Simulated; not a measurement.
# Ce2Ge2Ti2, PBE: a self-consistent calculation at fixed positions

Program: an electronic-structure code (development build), plane waves with its own PAW datasets. The cell is a known structure type with other elements put in, then strained and with its atoms displaced. It was generated, and needn't be a real material.

## Input

Lengths are in Å, energies in eV and positions fractional. Keys for the starting density, mixing and convergence are left out.

```yaml
crystal:
  lattice:
    - [4.082752, 0.004379, 0.016019]
    - [0.004379, 4.007833, 0.044431]
    - [0.030186, 0.083726, 7.714084]
  atoms:
    - { symbol: Ce, position: [0.170747, 0.286346, 0.706174] }
    - { symbol: Ce, position: [0.731633, 0.739142, 0.326516] }
    - { symbol: Ge, position: [0.289136, 0.246819, 0.279159] }
    - { symbol: Ge, position: [0.756919, 0.755539, 0.763944] }
    - { symbol: Ti, position: [0.711838, 0.21364, 0.00057] }
    - { symbol: Ti, position: [0.230154, 0.742987, 0.977028] }
kpoints:
  mp_grid: { grid: [5, 5, 3], shift: [0.5, 0.5, 0.0] }
magnetization:
  spin_polarized: false
scf:
  occupations: { method: fermi_dirac, width: 0.0993 }
  lower_state_search: "off"
hamiltonian:
  pseudopotentials: { kind: paw }
  xc: pbe
basis:
  ecutwfc: 420
```

## Result

- Free energy: -26741.8337 eV per cell, -4456.9723 eV per atom (its zero depends on the PAW datasets)
- Energy extrapolated to zero smearing: -26741.6331 eV per cell
- Valence electrons: 76
- k-points at the start of the run: 38
- Spin: not polarised

Electrons near each atom are the smooth valence density's integral over a sphere (radii in Å: Ce 1.40, Ge 1.40, Ti 1.40). The spheres may overlap, only waves up to 11 Å⁻¹ are summed, and the values aren't ionic charges.

| Atom | Electrons |
|---|---|
| Ce 1 | 9.63 |
| Ce 2 | 9.47 |
| Ge 3 | 13.15 |
| Ge 4 | 13.40 |
| Ti 5 | 11.00 |
| Ti 6 | 11.07 |

Long-wave Fourier components of the smooth valence density, as its integral over the cell times exp(-iG·r), in electrons:

| h k l | d, Å | Re | Im |
|---|---|---|---|
| 0 0 1 | 7.713 | 13.2 | 2.50 |
| 1 0 0 | 4.083 | -0.75 | 0.91 |
| 0 1 0 | 4.007 | 0.24 | 0.35 |
| 0 0 2 | 3.856 | -13.6 | 10.3 |
| 1 0 1 | 3.620 | -10.1 | 8.10 |
| 1 0 -1 | 3.597 | 8.42 | -5.24 |
| 0 1 1 | 3.588 | -9.39 | 0.97 |
| 0 1 -1 | 3.524 | 13.6 | 2.66 |
| 1 1 0 | 2.863 | -13.5 | 5.36 |
| 1 -1 0 | 2.857 | 11.8 | -0.29 |
| 1 0 2 | 2.814 | -1.91 | -1.72 |
| 0 1 2 | 2.809 | -3.78 | 0.75 |
| 1 0 -2 | 2.793 | 0.88 | 1.93 |
| 0 1 -2 | 2.749 | 7.01 | 0.12 |

This state isn't known to be the ground state.
